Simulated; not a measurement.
# O, r2SCAN: a self-consistent calculation at fixed positions

Program: an electronic-structure code (development build), plane waves with its own PAW datasets. The system is an isolated atom, molecule or cluster in a periodic box.

## Input

Lengths are in Å, energies in eV and positions fractional. Keys for the starting density, mixing and convergence are left out.

```yaml
crystal:
  lattice:
    - [11.874803, 0.0, 0.0]
    - [0.0, 10.044043, 0.0]
    - [0.0, 0.0, 10.931619]
  atoms:
    - { symbol: O, position: [0.635434, 0.158588, 0.071156] }
kpoints:
  mp_grid: { grid: [1, 1, 1], shift: [0.0, 0.0, 0.0] }
magnetization:
  spin_polarized: false
scf:
  occupations: { method: gaussian, width: 0.0419 }
  lower_state_search: "off"
hamiltonian:
  pseudopotentials: { kind: paw }
  xc: r2scan
basis:
  ecutwfc: 500
```

## Result

- Free energy: -560.3269 eV per cell, -560.3269 eV per atom (its zero depends on the PAW datasets)
- Energy extrapolated to zero smearing: -560.2946 eV per cell
- Valence electrons: 6
- k-points at the start of the run: 1
- Spin: not polarised

Electrons near each atom are the smooth valence density's integral over a sphere (radii in Å: O 0.95). The spheres may overlap, only waves up to 11 Å⁻¹ are summed, and the values aren't ionic charges.

| Atom | Electrons |
|---|---|
| O 1 | 5.02 |

Long-wave Fourier components of the smooth valence density, as its integral over the cell times exp(-iG·r), in electrons:

| h k l | d, Å | Re | Im |
|---|---|---|---|
| 1 0 0 | 11.875 | -3.86 | 4.40 |
| 0 0 1 | 10.932 | 5.25 | -2.52 |
| 0 1 0 | 10.044 | 3.15 | -4.86 |
| 1 0 1 | 8.043 | -1.53 | 5.48 |
| 1 0 -1 | 8.043 | -5.23 | 2.23 |
| 1 1 0 | 7.669 | 1.54 | 5.44 |
| 1 -1 0 | 7.669 | -5.59 | -0.82 |
| 0 1 1 | 7.396 | 0.71 | -5.58 |
| 0 1 -1 | 7.396 | 4.80 | -2.94 |
| 1 1 1 | 6.278 | 3.64 | 4.12 |
| 1 1 -1 | 6.278 | -0.93 | 5.41 |
| 1 -1 1 | 6.278 | -5.25 | 1.63 |
| 1 -1 -1 | 6.278 | -4.56 | -3.07 |
| 2 0 0 | 5.937 | -0.71 | -5.39 |

This state isn't known to be the ground state.
